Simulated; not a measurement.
# ZnCu2F4, r2SCAN: a self-consistent calculation at fixed positions

Program: an electronic-structure code (development build), plane waves with its own PAW datasets. The cell is a known structure type with other elements put in, at an estimated volume. It was generated, and needn't be a real material.

## Input

Lengths are in Å, energies in eV and positions fractional. Keys for the starting density, mixing and convergence are left out.

```yaml
crystal:
  lattice:
    - [4.321237, 0.0, 0.0]
    - [0.0, 4.321237, 0.0]
    - [0.0, 0.0, 4.360327]
  atoms:
    - { symbol: Zn, position: [0.0, 0.0, 0.0] }
    - { symbol: Cu, position: [0.0, 0.5, 0.5] }
    - { symbol: Cu, position: [0.5, 0.0, 0.5] }
    - { symbol: F, position: [0.255, 0.255, 0.275] }
    - { symbol: F, position: [0.255, 0.745, 0.725] }
    - { symbol: F, position: [0.745, 0.745, 0.275] }
    - { symbol: F, position: [0.745, 0.255, 0.725] }
kpoints:
  mp_grid: { grid: [4, 4, 4], shift: [0.0, 0.0, 0.0] }
magnetization:
  spin_polarized: false
scf:
  occupations: { method: methfessel_paxton, width: 0.1045 }
  lower_state_search: "off"
hamiltonian:
  pseudopotentials: { kind: paw }
  xc: r2scan
basis:
  ecutwfc: 500
```

## Result

- Free energy: -19823.6652 eV per cell, -2831.9522 eV per atom (its zero depends on the PAW datasets)
- Energy extrapolated to zero smearing: -19823.6649 eV per cell
- Valence electrons: 78
- k-points at the start of the run: 18
- Spin: not polarised

Electrons near each atom are the smooth valence density's integral over a sphere (radii in Å: Zn 1.40, Cu 1.40, F 0.96). The spheres may overlap, only waves up to 11 Å⁻¹ are summed, and the values aren't ionic charges.

| Atom | Electrons |
|---|---|
| Zn 1 | 11.57 |
| Cu 2 | 20.06 |
| Cu 3 | 20.06 |
| F 4 | 6.84 |
| F 5 | 6.84 |
| F 6 | 6.84 |
| F 7 | 6.84 |

Long-wave Fourier components of the smooth valence density, as its integral over the cell times exp(-iG·r), in electrons:

| h k l | d, Å | Re | Im |
|---|---|---|---|
| 0 0 1 | 4.360 | -27.1 | 0.00 |
| 0 1 0 | 4.321 | 8.88 | 0.00 |
| 1 0 0 | 4.321 | 8.88 | 0.00 |
| 0 1 1 | 3.069 | 8.51 | 0.00 |
| 0 1 -1 | 3.069 | 8.51 | 0.00 |
| 1 0 1 | 3.069 | 8.51 | 0.00 |
| 1 0 -1 | 3.069 | 8.51 | 0.00 |
| 1 1 0 | 3.056 | -21.0 | 0.00 |
| 1 -1 0 | 3.056 | -21.0 | 0.00 |
| 1 1 1 | 2.502 | 34.4 | 19.3 |
| 1 1 -1 | 2.502 | 34.4 | -19.3 |
| 1 -1 1 | 2.502 | 34.4 | -19.3 |
| 1 -1 -1 | 2.502 | 34.4 | 19.3 |
| 0 0 2 | 2.180 | 14.9 | 0.00 |

This state isn't known to be the ground state.
